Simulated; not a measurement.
# Sn7Mn8Co16, r2SCAN: a self-consistent calculation at fixed positions

Program: an electronic-structure code (development build), plane waves with its own PAW datasets. The cell is a crystal's, with a point defect. It was generated, and needn't be a real material.

## Input

Lengths are in Å, energies in eV and positions fractional. Keys for the starting density, mixing and convergence are left out.

```yaml
crystal:
  lattice:
    - [-3.035874, 6.108003, 3.039187]
    - [6.092409, 0.002614, 6.093806]
    - [2.985355, 6.05487, -2.983439]
  atoms:
    - { symbol: Sn, position: [0.262832, 0.005074, 0.241001] }
    - { symbol: Sn, position: [0.755914, 0.750214, 0.25263] }
    - { symbol: Sn, position: [0.740676, 0.995756, 0.75786] }
    - { symbol: Sn, position: [0.75055, 0.254882, 0.254462] }
    - { symbol: Sn, position: [0.734598, 0.501117, 0.750892] }
    - { symbol: Sn, position: [0.250506, 0.254901, 0.750461] }
    - { symbol: Sn, position: [0.251504, 0.752729, 0.746885] }
    - { symbol: Mn, position: [0.011374, 0.989276, 0.997824] }
    - { symbol: Mn, position: [0.000689, 0.508009, 0.988557] }
    - { symbol: Mn, position: [0.4944, 0.503703, 0.507731] }
    - { symbol: Mn, position: [0.506867, 0.746684, 0.006522] }
    - { symbol: Mn, position: [0.505292, 0.998188, 0.498092] }
    - { symbol: Mn, position: [0.502792, 0.254255, 0.999828] }
    - { symbol: Mn, position: [0.991935, 0.245928, 0.507807] }
    - { symbol: Mn, position: [0.007809, 0.753796, 0.491265] }
    - { symbol: Co, position: [0.119902, 0.250439, 0.131474] }
    - { symbol: Co, position: [0.133822, 0.75584, 0.114757] }
    - { symbol: Co, position: [0.619756, 0.752766, 0.617373] }
    - { symbol: Co, position: [0.630066, 0.996108, 0.118479] }
    - { symbol: Co, position: [0.623172, 0.25206, 0.624132] }
    - { symbol: Co, position: [0.620936, 0.496116, 0.126012] }
    - { symbol: Co, position: [0.121904, 0.49645, 0.620419] }
    - { symbol: Co, position: [0.130359, 0.998063, 0.626543] }
    - { symbol: Co, position: [0.381634, 0.757776, 0.375717] }
    - { symbol: Co, position: [0.381347, 0.250964, 0.373423] }
    - { symbol: Co, position: [0.877833, 0.997067, 0.372431] }
    - { symbol: Co, position: [0.872657, 0.249452, 0.873317] }
    - { symbol: Co, position: [0.875093, 0.511111, 0.382099] }
    - { symbol: Co, position: [0.877291, 0.742435, 0.883286] }
    - { symbol: Co, position: [0.381329, 0.500927, 0.874656] }
    - { symbol: Co, position: [0.365732, 0.002297, 0.871407] }
kpoints:
  mp_grid: { grid: [3, 2, 3], shift: [0.0, 0.0, 0.5] }
magnetization:
  spin_polarized: false
scf:
  occupations: { method: fermi_dirac }
  lower_state_search: "off"
hamiltonian:
  pseudopotentials: { kind: paw }
  xc: r2scan
basis:
  ecutwfc: 500
```

## Result

- Free energy: -155581.4395 eV per cell, -5018.7561 eV per atom (its zero depends on the PAW datasets)
- Energy extrapolated to zero smearing: -155579.7595 eV per cell
- Valence electrons: 490
- k-points at the start of the run: 10
- Spin: not polarised

Electrons near each atom are the smooth valence density's integral over a sphere (radii in Å: Sn 1.40, Mn 1.40, Co 1.39). The spheres may overlap, only waves up to 11 Å⁻¹ are summed, and the values aren't ionic charges.

| Atom | Electrons |
|---|---|
| Sn 1 | 12.57 |
| Sn 2 | 12.61 |
| Sn 3 | 12.53 |
| Sn 4 | 12.55 |
| Sn 5 | 12.59 |
| Sn 6 | 12.56 |
| Sn 7 | 12.61 |
| Mn 8 | 14.54 |
| Mn 9 | 14.44 |
| Mn 10 | 14.51 |
| Mn 11 | 14.48 |
| Mn 12 | 14.55 |
| Mn 13 | 14.48 |
| Mn 14 | 14.45 |
| Mn 15 | 14.44 |
| Co 16 | 16.55 |
| Co 17 | 16.65 |
| Co 18 | 16.79 |
| Co 19 | 16.77 |
| Co 20 | 16.78 |
| Co 21 | 16.60 |
| Co 22 | 16.55 |
| Co 23 | 16.71 |
| Co 24 | 16.65 |
| Co 25 | 16.59 |
| Co 26 | 16.71 |
| Co 27 | 16.69 |
| Co 28 | 16.60 |
| Co 29 | 16.77 |
| Co 30 | 16.66 |
| Co 31 | 16.80 |

Long-wave Fourier components of the smooth valence density, as its integral over the cell times exp(-iG·r), in electrons:

| h k l | d, Å | Re | Im |
|---|---|---|---|
| 0 1 0 | 8.617 | 13.0 | 3.29 |
| 1 0 0 | 7.017 | -3.98 | 11.8 |
| 0 0 1 | 6.936 | 0.37 | 13.3 |
| 1 0 1 | 6.081 | 14.7 | -0.94 |
| 1 1 0 | 5.442 | 1.99 | -12.6 |
| 1 -1 0 | 5.440 | 0.80 | -15.5 |
| 0 1 1 | 5.403 | 2.65 | -12.4 |
| 0 1 -1 | 5.402 | -1.50 | 14.7 |
| 1 1 1 | 4.970 | -6.96 | 3.67 |
| 1 -1 1 | 4.967 | -8.25 | -5.97 |
| 0 2 0 | 4.309 | -10.5 | 4.15 |
| 1 0 -1 | 4.258 | -10.5 | -0.63 |
| 1 1 -1 | 3.818 | 9.84 | -0.62 |
| 1 -1 -1 | 3.817 | 11.0 | -2.09 |

This state isn't known to be the ground state.
